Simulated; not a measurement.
# Ti6Ga2, a composed functional: a self-consistent calculation at fixed positions

Program: an electronic-structure code (development build), plane waves with its own PAW datasets. The cell is a known structure type with other elements put in, at an estimated volume. It was generated, and needn't be a real material.

## Input

Lengths are in Å, energies in eV and positions fractional. Keys for the starting density, mixing and convergence are left out.

```yaml
crystal:
  lattice:
    - [4.854166, 0.0, 0.0]
    - [0.0, 4.854166, 0.0]
    - [0.0, 0.0, 4.854166]
  atoms:
    - { symbol: Ti, position: [0.25, 0.0, 0.5] }
    - { symbol: Ti, position: [0.5, 0.75, 0.0] }
    - { symbol: Ti, position: [0.75, 0.0, 0.5] }
    - { symbol: Ti, position: [0.5, 0.25, 0.0] }
    - { symbol: Ti, position: [0.0, 0.5, 0.75] }
    - { symbol: Ti, position: [0.0, 0.5, 0.25] }
    - { symbol: Ga, position: [0.0, 0.0, 0.0] }
    - { symbol: Ga, position: [0.5, 0.5, 0.5] }
kpoints:
  mp_grid: { grid: [4, 4, 4], shift: [0.5, 0.5, 0.5] }
magnetization:
  spin_polarized: false
scf:
  occupations: { method: fermi_dirac, width: 0.0212 }
  lower_state_search: "off"
hamiltonian:
  pseudopotentials: { kind: paw }
  xc: { exchange: r2scan, correlation: pbe }
basis:
  ecutwfc: 500
```

## Result

- Free energy: -22606.1128 eV per cell, -2825.7641 eV per atom (its zero depends on the PAW datasets)
- Energy extrapolated to zero smearing: -22606.1068 eV per cell
- Valence electrons: 98
- k-points at the start of the run: 4
- Spin: not polarised

Electrons near each atom are the smooth valence density's integral over a sphere (radii in Å: Ti 1.40, Ga 1.40). The spheres may overlap, only waves up to 11 Å⁻¹ are summed, and the values aren't ionic charges.

| Atom | Electrons |
|---|---|
| Ti 1 | 11.30 |
| Ti 2 | 11.30 |
| Ti 3 | 11.30 |
| Ti 4 | 11.30 |
| Ti 5 | 11.30 |
| Ti 6 | 11.30 |
| Ga 7 | 12.65 |
| Ga 8 | 12.65 |

Long-wave Fourier components of the smooth valence density, as the integral over the cell of the density times exp(-iG·r), in electrons:

| h k l | d, Å | Re | Im |
|---|---|---|---|
| 0 1 1 | 3.432 | 3.38 | 0.00 |
| 0 1 -1 | 3.432 | 3.38 | 0.00 |
| 1 0 1 | 3.432 | 3.38 | 0.00 |
| 1 0 -1 | 3.432 | 3.38 | 0.00 |
| 1 1 0 | 3.432 | 3.38 | 0.00 |
| 1 -1 0 | 3.432 | 3.38 | 0.00 |
| 0 0 2 | 2.427 | 28.2 | 0.00 |
| 0 2 0 | 2.427 | 28.2 | 0.00 |
| 2 0 0 | 2.427 | 28.2 | 0.00 |
| 0 1 2 | 2.171 | 21.1 | 0.00 |
| 0 1 -2 | 2.171 | 21.1 | 0.00 |
| 0 2 1 | 2.171 | -21.1 | 0.00 |
| 0 2 -1 | 2.171 | -21.1 | 0.00 |
| 1 0 2 | 2.171 | -21.1 | 0.00 |

This state isn't known to be the ground state.
